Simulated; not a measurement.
# LuSb2O4I, PBEsol: a self-consistent calculation at fixed positions

Program: an electronic-structure code (development build), plane waves with its own PAW datasets. The cell is a known structure type with other elements put in, then strained and with its atoms displaced. It was generated, and needn't be a real material.

## Input

Lengths are in Å, energies in eV and positions fractional. Keys for the starting density, mixing and convergence are left out.

```yaml
crystal:
  lattice:
    - [3.995256, 0.011191, 0.008491]
    - [0.011191, 3.82327, 0.008201]
    - [0.020163, 0.019474, 9.32681]
  atoms:
    - { symbol: Lu, position: [0.997672, 0.988318, 0.008247] }
    - { symbol: Sb, position: [0.530851, 0.497387, 0.734435] }
    - { symbol: Sb, position: [0.489349, 0.515878, 0.273441] }
    - { symbol: O, position: [0.489123, 0.007619, 0.847697] }
    - { symbol: O, position: [0.014265, 0.512522, 0.861755] }
    - { symbol: O, position: [0.497197, 5.5e-05, 0.155923] }
    - { symbol: O, position: [0.988616, 0.490896, 0.142473] }
    - { symbol: I, position: [0.002271, 0.006564, 0.497438] }
kpoints:
  mp_grid: { grid: [5, 5, 2], shift: [0.0, 0.5, 0.0] }
magnetization:
  spin_polarized: false
scf:
  occupations: { method: fermi_dirac }
  lower_state_search: "off"
hamiltonian:
  pseudopotentials: { kind: paw }
  xc: pbesol
basis:
  ecutwfc: 420
```

## Result

- Free energy: -37107.8892 eV per cell, -4638.4861 eV per atom (its zero depends on the PAW datasets)
- Energy extrapolated to zero smearing: -37107.8891 eV per cell
- Valence electrons: 96
- k-points at the start of the run: 26
- Spin: not polarised

Electrons near each atom are the smooth valence density's integral over a sphere (radii in Å: Lu 1.40, Sb 1.40, O 0.95, I 1.40). The spheres may overlap, only waves up to 11 Å⁻¹ are summed, and the values aren't ionic charges.

| Atom | Electrons |
|---|---|
| Lu 1 | 22.88 |
| Sb 2 | 12.88 |
| Sb 3 | 12.86 |
| O 4 | 5.62 |
| O 5 | 5.61 |
| O 6 | 5.64 |
| O 7 | 5.62 |
| I 8 | 15.09 |

Long-wave Fourier components of the smooth valence density, as its integral over the cell times exp(-iG·r), in electrons:

| h k l | d, Å | Re | Im |
|---|---|---|---|
| 0 0 1 | 9.327 | 18.4 | -1.57 |
| 0 0 2 | 4.663 | 5.94 | -0.46 |
| 1 0 0 | 3.995 | 11.2 | 0.90 |
| 0 1 0 | 3.823 | 10.8 | 1.64 |
| 1 0 1 | 3.678 | 8.75 | -1.05 |
| 1 0 -1 | 3.667 | 12.3 | 1.14 |
| 0 1 1 | 3.543 | 9.87 | 0.41 |
| 0 1 -1 | 3.532 | 8.16 | 2.88 |
| 0 0 3 | 3.109 | -3.55 | -3.09 |
| 1 0 2 | 3.040 | 47.4 | -3.20 |
| 1 0 -2 | 3.028 | 44.3 | 1.49 |
| 0 1 2 | 2.963 | 41.6 | -2.00 |
| 0 1 -2 | 2.950 | 42.6 | 2.42 |
| 1 1 0 | 2.770 | 25.0 | -0.79 |

This state isn't known to be the ground state.
